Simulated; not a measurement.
# Pb2Cl2Ru2Tl2, PBE: a self-consistent calculation at fixed positions

Program: an electronic-structure code (development build), plane waves with its own PAW datasets. The cell is disordered. It was generated, and needn't be a real material.

## Input

Lengths are in Å, energies in eV and positions fractional. Keys for the starting density, mixing and convergence are left out.

```yaml
crystal:
  lattice:
    - [5.94907, 0.01787, 0.339857]
    - [-0.363066, 6.93664, 1.270358]
    - [-0.728303, 0.065601, 5.335586]
  atoms:
    - { symbol: Pb, position: [0.543191, 0.891837, 0.175638] }
    - { symbol: Pb, position: [0.784769, 0.261862, 0.781855] }
    - { symbol: Cl, position: [0.053079, 0.489691, 0.206335] }
    - { symbol: Cl, position: [0.152961, 0.027452, 0.60191] }
    - { symbol: Ru, position: [0.570412, 0.431139, 0.227056] }
    - { symbol: Ru, position: [0.042145, 0.90742, 0.12356] }
    - { symbol: Tl, position: [0.286003, 0.428257, 0.704735] }
    - { symbol: Tl, position: [0.731162, 0.714042, 0.733444] }
kpoints:
  mp_grid: { grid: [3, 3, 4], shift: [0.0, 0.0, 0.5] }
magnetization:
  spin_polarized: false
scf:
  occupations: { method: fermi_dirac }
  lower_state_search: "off"
hamiltonian:
  pseudopotentials: { kind: paw }
  xc: pbe
basis:
  ecutwfc: 420
```

## Result

- Free energy: -60612.6933 eV per cell, -7576.5867 eV per atom (its zero depends on the PAW datasets)
- Energy extrapolated to zero smearing: -60612.5191 eV per cell
- Valence electrons: 100
- k-points at the start of the run: 18
- Spin: not polarised

Electrons near each atom are the smooth valence density's integral over a sphere (radii in Å: Pb 1.40, Cl 1.28, Ru 1.40, Tl 1.40). The spheres may overlap, only waves up to 11 Å⁻¹ are summed, and the values aren't ionic charges.

| Atom | Electrons |
|---|---|
| Pb 1 | 11.93 |
| Pb 2 | 11.93 |
| Cl 3 | 6.11 |
| Cl 4 | 6.11 |
| Ru 5 | 14.65 |
| Ru 6 | 14.63 |
| Tl 7 | 11.21 |
| Tl 8 | 11.23 |

Long-wave Fourier components of the smooth valence density, as its integral over the cell times exp(-iG·r), in electrons:

| h k l | d, Å | Re | Im |
|---|---|---|---|
| 0 1 0 | 6.921 | -5.27 | 2.01 |
| 1 0 0 | 5.939 | -2.58 | 10.2 |
| 0 0 1 | 5.266 | 11.8 | -3.72 |
| 0 1 1 | 4.650 | 17.0 | -0.40 |
| 1 -1 0 | 4.559 | 14.9 | -4.60 |
| 1 1 0 | 4.456 | 11.1 | -0.50 |
| 1 0 -1 | 4.090 | 6.23 | -1.45 |
| 0 1 -1 | 3.845 | -3.33 | 11.1 |
| 1 -1 -1 | 3.811 | 7.46 | -5.19 |
| 1 0 1 | 3.806 | -0.84 | 12.4 |
| 1 1 1 | 3.528 | 6.07 | -5.24 |
| 0 2 0 | 3.460 | 10.5 | 29.6 |
| 1 1 -1 | 3.288 | 5.49 | 8.73 |
| 0 2 1 | 3.192 | 19.3 | -10.7 |

This state isn't known to be the ground state.
